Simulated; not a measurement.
# TbAs, PBE: a self-consistent calculation at fixed positions

Program: an electronic-structure code (development build), plane waves with its own PAW datasets. The cell matches entry 1008992 of the Crystallography Open Database, at 1.048 times its volume per atom.

## Input

Lengths are in Å, energies in eV and positions fractional. Keys for the starting density, mixing and convergence are left out.

```yaml
crystal:
  lattice:
    - [0.0, 2.958232, 2.958232]
    - [2.958232, 0.0, 2.958232]
    - [2.958232, 2.958232, 0.0]
  atoms:
    - { symbol: Tb, position: [0.0, 0.0, 0.0] }
    - { symbol: As, position: [0.5, 0.5, 0.5] }
kpoints:
  mp_grid: { grid: [5, 5, 5], shift: [0.0, 0.0, 0.0] }
magnetization:
  spin_polarized: false
scf:
  occupations: { method: fermi_dirac, width: 0.02 }
  lower_state_search: "off"
hamiltonian:
  pseudopotentials: { kind: paw }
  xc: pbe
basis:
  ecutwfc: 420
```

## Result

- Free energy: -14797.0405 eV per cell, -7398.5202 eV per atom (its zero depends on the PAW datasets)
- Energy extrapolated to zero smearing: -14797.0118 eV per cell
- Valence electrons: 34
- k-points at the start of the run: 10
- Spin: not polarised

Electrons near each atom are the smooth valence density's integral over a sphere (radii in Å: Tb 1.40, As 1.40). The spheres may overlap, only waves up to 11 Å⁻¹ are summed, and the values aren't ionic charges.

| Atom | Electrons |
|---|---|
| Tb 1 | 16.81 |
| As 2 | 14.16 |

Long-wave Fourier components of the smooth valence density, as its integral over the cell times exp(-iG·r), in electrons:

| h k l | d, Å | Re | Im |
|---|---|---|---|
| 0 0 1 | 3.416 | 1.76 | 0.00 |
| 0 1 0 | 3.416 | 1.76 | 0.00 |
| 1 0 0 | 3.416 | 1.76 | 0.00 |
| 1 1 1 | 3.416 | 1.76 | 0.00 |
| 0 1 1 | 2.958 | 21.5 | 0.00 |
| 1 0 1 | 2.958 | 21.5 | 0.00 |
| 1 1 0 | 2.958 | 21.5 | 0.00 |
| 0 1 -1 | 2.092 | 15.6 | 0.00 |
| 1 0 -1 | 2.092 | 15.6 | 0.00 |
| 1 1 2 | 2.092 | 15.6 | 0.00 |
| 1 2 1 | 2.092 | 15.6 | 0.00 |
| 1 -1 0 | 2.092 | 15.6 | 0.00 |
| 2 1 1 | 2.092 | 15.6 | 0.00 |
| 0 1 2 | 1.784 | 0.28 | 0.00 |

A later search on this cell and these settings reached a state 28 meV per atom lower, so the state above isn't the ground state.
